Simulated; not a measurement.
# Cd2Cr4O8, PBE +U: a self-consistent calculation at fixed positions

Program: an electronic-structure code (development build), plane waves with its own PAW datasets. The cell is strained, with displaced atoms. It was generated, and needn't be a real material. It carries a charge of +1 e.

## Input

Lengths are in Å, energies in eV and positions fractional. Keys for the starting density, mixing and convergence are left out.

```yaml
crystal:
  lattice:
    - [-0.016695, 4.335283, 4.283728]
    - [4.193425, 0.020681, 4.246352]
    - [4.147089, 4.251571, 0.067017]
  atoms:
    - { symbol: Cd, position: [0.93797, 0.038005, 0.01294] }
    - { symbol: Cd, position: [0.208467, 0.288424, 0.253389] }
    - { symbol: Cr, position: [0.622012, 0.638569, 0.625697] }
    - { symbol: Cr, position: [0.151887, 0.589883, 0.628934] }
    - { symbol: Cr, position: [0.615502, 0.649674, 0.149898] }
    - { symbol: Cr, position: [0.588512, 0.117845, 0.657205] }
    - { symbol: O, position: [0.395704, 0.36832, 0.367958] }
    - { symbol: O, position: [0.374793, 0.894747, 0.824807] }
    - { symbol: O, position: [0.43061, 0.361313, 0.846246] }
    - { symbol: O, position: [0.870047, 0.439941, 0.837833] }
    - { symbol: O, position: [0.831003, 0.401826, 0.38075] }
    - { symbol: O, position: [0.834384, 0.864572, 0.908411] }
    - { symbol: O, position: [0.381406, 0.862443, 0.377642] }
    - { symbol: O, position: [0.892166, 0.813611, 0.418249] }
kpoints:
  mp_grid: { grid: [4, 4, 4], shift: [0.0, 0.5, 0.0] }
magnetization:
  spin_polarized: true
scf:
  occupations: { method: fermi_dirac }
hamiltonian:
  pseudopotentials: { kind: paw }
  xc: pbe
  hubbard:
    projectors: all-electron-ortho-atomic
    sites: [{ species: Cr, l: d, u: 6.45, j: 0.61 }]
total_charge: 1
basis:
  ecutwfc: 420
```

## Result

- Free energy: -34558.2699 eV per cell, -2468.4479 eV per atom (its zero depends on the PAW datasets)
- Energy extrapolated to zero smearing: -34558.1982 eV per cell
- Valence electrons: 143
- k-points at the start of the run: 32
- Spin: collinear
- Total spin moment of the cell: about 5.0 μB

Electrons near each atom are the smooth valence density's integral over a sphere (radii in Å: Cd 1.40, Cr 1.40, O 0.95). The spheres may overlap, only waves up to 11 Å⁻¹ are summed, and the values aren't ionic charges. The spin moments are the program's own, from other spheres that don't overlap.

| Atom | Electrons | Spin moment, μB |
|---|---|---|
| Cd 1 | 19.35 | -0.04 |
| Cd 2 | 19.56 | -0.04 |
| Cr 3 | 14.08 | 2.34 |
| Cr 4 | 13.63 | -2.33 |
| Cr 5 | 14.12 | 2.25 |
| Cr 6 | 13.83 | 2.31 |
| O 7 | 5.75 | -0.08 |
| O 8 | 5.72 | -0.14 |
| O 9 | 5.80 | -0.06 |
| O 10 | 5.80 | -0.07 |
| O 11 | 5.81 | -0.10 |
| O 12 | 5.79 | -0.10 |
| O 13 | 5.76 | -0.05 |
| O 14 | 5.73 | -0.10 |

Long-wave Fourier components of the smooth valence density, as the integral over the cell of the density times exp(-iG·r), in electrons:

| h k l | d, Å | Re | Im |
|---|---|---|---|
| 1 0 0 | 4.937 | -3.96 | 6.20 |
| 1 1 1 | 4.911 | -0.39 | 2.20 |
| 0 1 0 | 4.881 | -6.33 | -0.46 |
| 0 0 1 | 4.809 | -2.62 | 1.40 |
| 1 0 1 | 4.282 | 2.55 | 1.48 |
| 1 1 0 | 4.231 | -8.57 | 1.47 |
| 0 1 1 | 4.178 | 7.73 | -1.27 |
| 2 1 1 | 3.047 | 25.1 | 6.04 |
| 1 -1 0 | 3.013 | 23.2 | 11.3 |
| 1 2 1 | 2.984 | 25.7 | -3.78 |
| 0 1 -1 | 2.973 | 27.4 | -7.18 |
| 1 1 2 | 2.968 | 27.0 | 6.69 |
| 1 0 -1 | 2.962 | 24.6 | 15.0 |
| 2 0 1 | 2.600 | 12.8 | 27.5 |

This state isn't known to be the ground state.
